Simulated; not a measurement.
# YNi2Sn2, a composed functional: a self-consistent calculation at fixed positions

Program: an electronic-structure code (development build), plane waves with its own PAW datasets. The cell is a known structure type with other elements put in, then strained and with its atoms displaced. It was generated, and needn't be a real material.

## Input

Lengths are in Å, energies in eV and positions fractional. Keys for the starting density, mixing and convergence are left out.

```yaml
crystal:
  lattice:
    - [0.00436, 4.145762, 0.041387]
    - [4.230721, 0.00436, -0.024657]
    - [2.147307, 2.025097, -5.132581]
  atoms:
    - { symbol: "Y", position: [0.007635, 0.00608, 0.993149] }
    - { symbol: Ni, position: [0.752176, 0.257358, 0.501618], spin: 2.0 }
    - { symbol: Ni, position: [0.238018, 0.757502, 0.494577], spin: -2.0 }
    - { symbol: Sn, position: [0.375778, 0.367456, 0.255584] }
    - { symbol: Sn, position: [0.629217, 0.639692, 0.75221] }
kpoints:
  mp_grid: { grid: [5, 5, 4], shift: [0, 0, 0] }
magnetization:
  spin_polarized: true
scf:
  occupations: { method: fermi_dirac, width: 0.0353 }
hamiltonian:
  pseudopotentials: { kind: paw }
  xc:
    exchange: pbe
    correlation: pbe
    exx: { coeff: 0.449, omega: 0.148 }
basis:
  ecutwfc: 420
```

## Result

- Free energy: -27592.4066 eV per cell, -5518.4813 eV per atom (its zero depends on the PAW datasets)
- Energy extrapolated to zero smearing: -27592.4060 eV per cell
- Valence electrons: 75
- k-points at the start of the run: 51
- Spin: collinear
- Total spin moment of the cell: about 1.8 μB

Electrons near each atom are the smooth valence density's integral over a sphere (radii in Å: Y 1.40, Ni 1.38, Sn 1.40). The spheres may overlap, only waves up to 11 Å⁻¹ are summed, and the values aren't ionic charges. The spin moments are the program's own, from other spheres that don't overlap.

| Atom | Electrons | Spin moment, μB |
|---|---|---|
| Y 1 | 8.74 | 0.02 |
| Ni 2 | 17.89 | 0.91 |
| Ni 3 | 17.89 | 0.92 |
| Sn 4 | 12.76 | -0.01 |
| Sn 5 | 12.76 | -0.01 |

Long-wave Fourier components of the smooth valence density, as its integral over the cell times exp(-iG·r), in electrons:

| h k l | d, Å | Re | Im |
|---|---|---|---|
| 0 0 1 | 5.140 | -24.6 | -0.03 |
| 0 1 1 | 3.928 | -7.47 | 0.71 |
| 0 1 0 | 3.896 | -6.30 | 0.04 |
| 1 0 0 | 3.871 | -5.80 | -0.06 |
| 1 0 1 | 3.818 | -9.27 | 0.43 |
| 1 1 1 | 2.964 | -6.02 | -1.14 |
| 1 -1 0 | 2.958 | -5.94 | -2.07 |
| 0 1 2 | 2.678 | 13.2 | -0.45 |
| 1 0 -1 | 2.667 | 14.4 | -0.37 |
| 0 1 -1 | 2.648 | 14.9 | -0.28 |
| 1 0 2 | 2.616 | 16.8 | -0.41 |
| 1 -1 -1 | 2.588 | 30.1 | 1.45 |
| 1 1 0 | 2.574 | 28.2 | -0.71 |
| 0 0 2 | 2.570 | 15.0 | 1.67 |

This state isn't known to be the ground state.
